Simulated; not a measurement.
# K4HgP2, PBE: a self-consistent calculation at fixed positions

Program: an electronic-structure code (development build), plane waves with its own PAW datasets. The cell is strained, with displaced atoms. It was generated, and needn't be a real material.

## Input

Lengths are in Å, energies in eV and positions fractional. Keys for the starting density, mixing and convergence are left out.

```yaml
crystal:
  lattice:
    - [2.840748, 4.88246, -0.006653]
    - [-2.921882, 4.929303, 0.004401]
    - [0.009516, -3.272646, 8.992354]
  atoms:
    - { symbol: K, position: [0.402409, 0.376608, 0.161839] }
    - { symbol: K, position: [0.593755, 0.604293, 0.815131] }
    - { symbol: Hg, position: [0.981319, 0.013586, 0.002517] }
    - { symbol: P, position: [0.072197, 0.094943, 0.246745] }
    - { symbol: P, position: [0.898123, 0.915955, 0.747881] }
    - { symbol: K, position: [0.207541, 0.208098, 0.621893] }
    - { symbol: K, position: [0.794233, 0.800005, 0.376606] }
kpoints:
  mp_grid: { grid: [4, 4, 2], shift: [0.5, 0.0, 0.0] }
magnetization:
  spin_polarized: false
scf:
  occupations: { method: methfessel_paxton, width: 0.2766 }
  lower_state_search: "off"
hamiltonian:
  pseudopotentials: { kind: paw }
  xc: pbe
basis:
  ecutwfc: 420
```

## Result

- Free energy: -21478.2581 eV per cell, -3068.3226 eV per atom (its zero depends on the PAW datasets)
- Energy extrapolated to zero smearing: -21478.2589 eV per cell
- Valence electrons: 66
- k-points at the start of the run: 16
- Spin: not polarised

Electrons near each atom are the smooth valence density's integral over a sphere (radii in Å: K 1.40, Hg 1.40, P 1.39). The spheres may overlap, only waves up to 11 Å⁻¹ are summed, and the values aren't ionic charges.

| Atom | Electrons |
|---|---|
| K 1 | 7.84 |
| K 2 | 7.84 |
| Hg 3 | 18.94 |
| P 4 | 4.64 |
| P 5 | 4.51 |
| K 6 | 7.83 |
| K 7 | 7.83 |

Long-wave Fourier components of the smooth valence density, as its integral over the cell times exp(-iG·r), in electrons:

| h k l | d, Å | Re | Im |
|---|---|---|---|
| 0 0 1 | 8.992 | 14.7 | 0.20 |
| 0 1 0 | 4.923 | 16.3 | -2.35 |
| 1 0 0 | 4.850 | 15.0 | 2.37 |
| 1 1 -1 | 4.827 | 16.1 | 0.95 |
| 0 1 -1 | 4.687 | 11.3 | -1.02 |
| 1 0 -1 | 4.638 | 9.66 | 2.44 |
| 1 1 0 | 4.609 | 11.2 | 1.30 |
| 0 0 2 | 4.496 | 1.68 | -1.84 |
| 0 1 1 | 4.025 | 6.02 | -3.12 |
| 1 0 1 | 3.975 | 6.83 | 0.24 |
| 1 1 -2 | 3.968 | 6.99 | 1.47 |
| 0 1 -2 | 3.663 | 32.7 | -1.84 |
| 1 0 -2 | 3.647 | 32.0 | 0.25 |
| 1 1 1 | 3.628 | 32.4 | 1.22 |

This state isn't known to be the ground state.
